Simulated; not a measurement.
# Ag2S6Ta2, PBE: a self-consistent calculation at fixed positions

Program: an electronic-structure code (development build), plane waves with its own PAW datasets. The cell matches entry 1509527 of the Crystallography Open Database, at 0.994 times its volume per atom.

## Input

Lengths are in Å, energies in eV and positions fractional. Keys for the starting density, mixing and convergence are left out.

```yaml
crystal:
  lattice:
    - [3.368923, 0.0, 0.0]
    - [1.684461, -7.016701, 0.0]
    - [0.0, 0.0, -7.733501]
  atoms:
    - { symbol: Ag, position: [0.998, 0.004, 0.75] }
    - { symbol: Ag, position: [0.002, 0.996, 0.25] }
    - { symbol: S, position: [0.893, 0.214, 0.015] }
    - { symbol: S, position: [0.107, 0.786, 0.515] }
    - { symbol: S, position: [0.675, 0.65, 0.836] }
    - { symbol: S, position: [0.325, 0.35, 0.336] }
    - { symbol: Ta, position: [0.2621, 0.4758, 0.012] }
    - { symbol: Ta, position: [0.7379, 0.5242, 0.512] }
    - { symbol: S, position: [0.668, 0.664, 0.186] }
    - { symbol: S, position: [0.332, 0.336, 0.686] }
kpoints:
  mp_grid: { grid: [6, 3, 3], shift: [0.5, 0.5, 0.5] }
magnetization:
  spin_polarized: false
scf:
  occupations: { method: fermi_dirac }
  lower_state_search: "off"
hamiltonian:
  pseudopotentials: { kind: paw }
  xc: pbe
basis:
  ecutwfc: 420
```

## Result

- Free energy: -40464.5525 eV per cell, -4046.4552 eV per atom (its zero depends on the PAW datasets)
- Energy extrapolated to zero smearing: -40464.5440 eV per cell
- Valence electrons: 100
- k-points at the start of the run: 18
- Spin: not polarised

Electrons near each atom are the smooth valence density's integral over a sphere (radii in Å: Ag 1.40, S 1.32, Ta 1.40). The spheres may overlap, only waves up to 11 Å⁻¹ are summed, and the values aren't ionic charges.

| Atom | Electrons |
|---|---|
| Ag 1 | 18.03 |
| Ag 2 | 18.03 |
| S 3 | 5.53 |
| S 4 | 5.53 |
| S 5 | 5.46 |
| S 6 | 5.46 |
| Ta 7 | 11.26 |
| Ta 8 | 11.26 |
| S 9 | 5.43 |
| S 10 | 5.43 |

Long-wave Fourier components of the smooth valence density, as its integral over the cell times exp(-iG·r), in electrons:

| h k l | d, Å | Re | Im |
|---|---|---|---|
| 0 1 0 | 7.017 | 3.72 | 0.00 |
| 0 1 1 | 5.197 | 0.62 | -5.02 |
| 0 1 -1 | 5.197 | -0.62 | -5.02 |
| 0 0 2 | 3.867 | -14.3 | -2.67 |
| 0 2 0 | 3.508 | 31.4 | 0.00 |
| 0 1 2 | 3.387 | -36.4 | 0.98 |
| 0 1 -2 | 3.387 | -36.4 | -0.98 |
| 1 0 0 | 3.276 | 24.7 | 0.00 |
| 1 1 0 | 3.276 | 24.7 | 0.00 |
| 0 2 1 | 3.195 | 1.40 | -3.14 |
| 0 2 -1 | 3.195 | -1.40 | -3.14 |
| 1 0 1 | 3.016 | -0.80 | -5.47 |
| 1 0 -1 | 3.016 | 0.80 | -5.47 |
| 1 1 1 | 3.016 | 0.80 | 5.47 |

This state isn't known to be the ground state.
